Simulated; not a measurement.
# GeHo, PBEsol: a self-consistent calculation at fixed positions

Program: an electronic-structure code (development build), plane waves with its own PAW datasets. The cell is a known structure type with other elements put in, at an estimated volume. It was generated, and needn't be a real material.

## Input

Lengths are in Å, energies in eV and positions fractional. Keys for the starting density, mixing and convergence are left out.

```yaml
crystal:
  lattice:
    - [3.739402, 0.0, 0.0]
    - [0.0, 3.739402, 0.0]
    - [0.0, 0.0, 3.739402]
  atoms:
    - { symbol: Ge, position: [0.0, 0.0, 0.0] }
    - { symbol: Ho, position: [0.5, 0.5, 0.5] }
kpoints:
  mp_grid: { grid: [5, 5, 5], shift: [0.0, 0.0, 0.0] }
magnetization:
  spin_polarized: false
scf:
  occupations: { method: fermi_dirac }
  lower_state_search: "off"
hamiltonian:
  pseudopotentials: { kind: paw }
  xc: pbesol
basis:
  ecutwfc: 420
```

## Result

- Free energy: -15460.5734 eV per cell, -7730.2867 eV per atom (its zero depends on the PAW datasets)
- Energy extrapolated to zero smearing: -15460.2324 eV per cell
- Valence electrons: 35
- k-points at the start of the run: 10
- Spin: not polarised

Electrons near each atom are the smooth valence density's integral over a sphere (radii in Å: Ge 1.40, Ho 1.40). The spheres may overlap, only waves up to 11 Å⁻¹ are summed, and the values aren't ionic charges.

| Atom | Electrons |
|---|---|
| Ge 1 | 12.77 |
| Ho 2 | 18.92 |

Long-wave Fourier components of the smooth valence density, as the integral over the cell of the density times exp(-iG·r), in electrons:

| h k l | d, Å | Re | Im |
|---|---|---|---|
| 0 0 1 | 3.739 | -4.58 | 0.00 |
| 0 1 0 | 3.739 | -4.58 | 0.00 |
| 1 0 0 | 3.739 | -4.58 | 0.00 |
| 0 1 1 | 2.644 | 21.3 | 0.00 |
| 0 1 -1 | 2.644 | 21.3 | 0.00 |
| 1 0 1 | 2.644 | 21.3 | 0.00 |
| 1 0 -1 | 2.644 | 21.3 | 0.00 |
| 1 1 0 | 2.644 | 21.3 | 0.00 |
| 1 -1 0 | 2.644 | 21.3 | 0.00 |
| 1 1 1 | 2.159 | -2.71 | 0.00 |
| 1 1 -1 | 2.159 | -2.71 | 0.00 |
| 1 -1 1 | 2.159 | -2.71 | 0.00 |
| 1 -1 -1 | 2.159 | -2.71 | 0.00 |
| 0 0 2 | 1.870 | 15.5 | 0.00 |

This state isn't known to be the ground state. Spin polarisation was switched off, and a magnetic state may lie much lower.
